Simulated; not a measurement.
# Sr6Ge4N4, PBE: a self-consistent calculation at fixed positions

Program: an electronic-structure code (development build), plane waves with its own PAW datasets. The cell is disordered. It was generated, and needn't be a real material.

## Input

Lengths are in Å, energies in eV and positions fractional. Keys for the starting density, mixing and convergence are left out.

```yaml
crystal:
  lattice:
    - [8.846661, 0.91869, 1.372493]
    - [-0.016476, 6.729276, 0.271422]
    - [-0.539026, -0.549995, 5.927701]
  atoms:
    - { symbol: Sr, position: [0.963556, 0.191741, 0.675144] }
    - { symbol: Sr, position: [0.572811, 0.470257, 0.932638] }
    - { symbol: Sr, position: [0.683506, 0.891119, 0.258977] }
    - { symbol: Sr, position: [0.433084, 0.31078, 0.432791] }
    - { symbol: Sr, position: [0.126239, 0.644443, 0.610565] }
    - { symbol: Sr, position: [0.919627, 0.450987, 0.187132] }
    - { symbol: Ge, position: [0.788467, 0.698598, 0.680291] }
    - { symbol: Ge, position: [0.012193, 0.998001, 0.212994] }
    - { symbol: Ge, position: [0.354279, 0.888933, 0.414216] }
    - { symbol: Ge, position: [0.273632, 0.731385, 0.045694] }
    - { symbol: "N", position: [0.543136, 0.05662, 0.909399] }
    - { symbol: "N", position: [0.929399, 0.861791, 0.908959] }
    - { symbol: "N", position: [0.667137, 0.128129, 0.653193] }
    - { symbol: "N", position: [0.226031, 0.414115, 0.125241] }
kpoints:
  mp_grid: { grid: [2, 3, 3], shift: [0.0, 0.0, 0.0] }
magnetization:
  spin_polarized: false
scf:
  occupations: { method: fermi_dirac }
  lower_state_search: "off"
hamiltonian:
  pseudopotentials: { kind: paw }
  xc: pbe
basis:
  ecutwfc: 420
```

## Result

- Free energy: -39975.0866 eV per cell, -2855.3633 eV per atom (its zero depends on the PAW datasets)
- Energy extrapolated to zero smearing: -39974.9026 eV per cell
- Valence electrons: 136
- k-points at the start of the run: 10
- Spin: not polarised

Electrons near each atom are the smooth valence density's integral over a sphere (radii in Å: Sr 1.40, Ge 1.40, N 1.02). The spheres may overlap, only waves up to 11 Å⁻¹ are summed, and the values aren't ionic charges.

| Atom | Electrons |
|---|---|
| Sr 1 | 8.06 |
| Sr 2 | 8.11 |
| Sr 3 | 8.13 |
| Sr 4 | 8.04 |
| Sr 5 | 8.14 |
| Sr 6 | 8.10 |
| Ge 7 | 12.74 |
| Ge 8 | 12.75 |
| Ge 9 | 12.79 |
| Ge 10 | 12.73 |
| N 11 | 4.31 |
| N 12 | 4.56 |
| N 13 | 4.43 |
| N 14 | 4.42 |

Long-wave Fourier components of the smooth valence density, as its integral over the cell times exp(-iG·r), in electrons:

| h k l | d, Å | Re | Im |
|---|---|---|---|
| 1 0 0 | 8.933 | 7.32 | -0.64 |
| 0 1 0 | 6.686 | 9.27 | 21.9 |
| 0 0 1 | 5.959 | 0.26 | -8.35 |
| 1 1 0 | 5.656 | 8.81 | 5.25 |
| 1 0 1 | 5.098 | -15.6 | -2.14 |
| 1 -1 0 | 5.093 | -4.78 | -1.47 |
| 1 0 -1 | 4.827 | 22.0 | -0.97 |
| 0 1 -1 | 4.582 | -7.44 | 15.4 |
| 2 0 0 | 4.467 | 0.56 | 11.1 |
| 0 1 1 | 4.326 | -7.95 | -7.70 |
| 1 1 -1 | 4.126 | 22.7 | 10.4 |
| 1 1 1 | 4.079 | 7.60 | -3.44 |
| 1 -1 1 | 4.030 | 10.1 | 7.80 |
| 2 1 0 | 3.916 | 4.26 | -27.4 |

This state isn't known to be the ground state.
